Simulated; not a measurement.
# CsClO4, a composed functional: a self-consistent calculation at fixed positions

Program: an electronic-structure code (development build), plane waves with its own PAW datasets. The cell is strained, with displaced atoms. It was generated, and needn't be a real material.

## Input

Lengths are in Å, energies in eV and positions fractional. Keys for the starting density, mixing and convergence are left out.

```yaml
crystal:
  lattice:
    - [-0.024308, 3.68981, 3.846446]
    - [4.020269, -0.11866, 3.940797]
    - [3.976194, 3.740086, -0.074585]
  atoms:
    - { symbol: Cs, position: [0.49676, 0.491657, 0.509283] }
    - { symbol: Cl, position: [0.978484, 0.997923, 0.988007] }
    - { symbol: O, position: [0.170882, 0.10617, 0.155308] }
    - { symbol: O, position: [0.583472, 0.146926, 0.117528] }
    - { symbol: O, position: [0.103336, 0.115828, 0.60408] }
    - { symbol: O, position: [0.145833, 0.633238, 0.109771] }
kpoints:
  mp_grid: { grid: [4, 4, 4], shift: [0.0, 0.0, 0.0] }
magnetization:
  spin_polarized: false
scf:
  occupations: { method: fermi_dirac }
  lower_state_search: "off"
hamiltonian:
  pseudopotentials: { kind: paw }
  xc: { exchange: rpw86, correlation: lda }
basis:
  ecutwfc: 420
```

## Result

- Free energy: -9214.9497 eV per cell, -1535.8249 eV per atom (its zero depends on the PAW datasets)
- Energy extrapolated to zero smearing: -9214.9142 eV per cell
- Valence electrons: 40
- k-points at the start of the run: 36
- Spin: not polarised

Electrons near each atom are the smooth valence density's integral over a sphere (radii in Å: Cs 1.40, Cl 1.28, O 0.95). The spheres may overlap, only waves up to 11 Å⁻¹ are summed, and the values aren't ionic charges.

| Atom | Electrons |
|---|---|
| Cs 1 | 6.70 |
| Cl 2 | 6.79 |
| O 3 | 5.31 |
| O 4 | 5.44 |
| O 5 | 5.47 |
| O 6 | 5.52 |

Long-wave Fourier components of the smooth valence density, as its integral over the cell times exp(-iG·r), in electrons:

| h k l | d, Å | Re | Im |
|---|---|---|---|
| 0 1 0 | 4.606 | 7.08 | -7.32 |
| 0 0 1 | 4.538 | 6.07 | -7.41 |
| 1 0 0 | 4.456 | 4.70 | -8.85 |
| 1 1 1 | 4.418 | 3.81 | 11.1 |
| 0 1 1 | 4.010 | 7.05 | 0.30 |
| 1 1 0 | 3.928 | 9.25 | 0.94 |
| 1 0 1 | 3.771 | 3.16 | 0.76 |
| 1 2 1 | 2.812 | 5.09 | 4.05 |
| 1 0 -1 | 2.800 | 5.18 | -1.86 |
| 0 1 -1 | 2.782 | 4.85 | 1.49 |
| 1 -1 0 | 2.771 | 4.96 | -2.28 |
| 1 1 2 | 2.724 | 5.65 | 1.90 |
| 2 1 1 | 2.663 | 5.12 | 2.68 |
| 0 2 1 | 2.425 | -5.86 | -4.09 |

This state isn't known to be the ground state.
